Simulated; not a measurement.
# Ag2Nb4, a composed functional: a self-consistent calculation at fixed positions

Program: an electronic-structure code (development build), plane waves with its own PAW datasets. The cell is a known structure type with other elements put in, then strained and with its atoms displaced. It was generated, and needn't be a real material.

## Input

Lengths are in Å, energies in eV and positions fractional. Keys for the starting density, mixing and convergence are left out.

```yaml
crystal:
  lattice:
    - [-0.007496, 3.575185, 3.588832]
    - [3.526085, -0.036274, 3.61761]
    - [3.502666, 3.580543, -0.012854]
  atoms:
    - { symbol: Ag, position: [0.002386, 0.001913, 0.008442], spin: 0.0 }
    - { symbol: Ag, position: [0.241876, 0.251036, 0.251939], spin: 0.0 }
    - { symbol: Nb, position: [0.633836, 0.621796, 0.612454], spin: 1.0 }
    - { symbol: Nb, position: [0.138817, 0.6271, 0.618849], spin: 1.0 }
    - { symbol: Nb, position: [0.631564, 0.627982, 0.113122], spin: 1.0 }
    - { symbol: Nb, position: [0.612379, 0.117084, 0.6361], spin: 1.0 }
kpoints:
  mp_grid: { grid: [3, 3, 3], shift: [0, 0, 0] }
magnetization:
  spin_polarized: true
scf:
  occupations: { method: fermi_dirac }
hamiltonian:
  pseudopotentials: { kind: paw }
  xc: { exchange: pbe, correlation: pbe, exx: { coeff: 0.124 } }
basis:
  ecutwfc: 420
```

## Result

The hybrid ran on the mesh above. Its free energy and density were then corrected to a 5×4×5 mesh, by adding the change that a PBE run showed between the two meshes.

- Free energy: -33391.1601 eV per cell, -5565.1934 eV per atom (its zero depends on the PAW datasets)
- Valence electrons: 90
- k-points at the start of the run: 14
- Spin: collinear, with every site's spin moment under 0.01 μB

Electrons near each atom are the smooth valence density's integral over a sphere (radii in Å: Ag 1.40, Nb 1.40). The spheres may overlap, only waves up to 11 Å⁻¹ are summed, and the values aren't ionic charges.

| Atom | Electrons |
|---|---|
| Ag 1 | 18.36 |
| Ag 2 | 18.36 |
| Nb 3 | 12.21 |
| Nb 4 | 12.20 |
| Nb 5 | 12.20 |
| Nb 6 | 12.15 |

Long-wave Fourier components of the smooth valence density, as its integral over the cell times exp(-iG·r), in electrons:

| h k l | d, Å | Re | Im |
|---|---|---|---|
| 0 1 0 | 4.161 | 2.52 | -2.00 |
| 0 0 1 | 4.124 | 2.26 | -2.92 |
| 1 0 0 | 4.117 | 2.60 | -2.94 |
| 1 1 1 | 4.105 | 1.56 | 1.28 |
| 1 1 0 | 3.609 | -1.02 | -1.12 |
| 1 0 1 | 3.596 | 0.37 | -1.51 |
| 0 1 1 | 3.518 | 0.69 | -0.64 |
| 0 1 -1 | 2.562 | 22.3 | -0.24 |
| 2 1 1 | 2.533 | 22.0 | 1.36 |
| 1 -1 0 | 2.526 | 22.0 | 0.32 |
| 1 2 1 | 2.525 | 22.0 | -2.10 |
| 1 0 -1 | 2.514 | 21.8 | 2.49 |
| 1 1 2 | 2.504 | 21.8 | -2.54 |
| 1 2 0 | 2.182 | 14.4 | 15.6 |

This state isn't known to be the ground state.
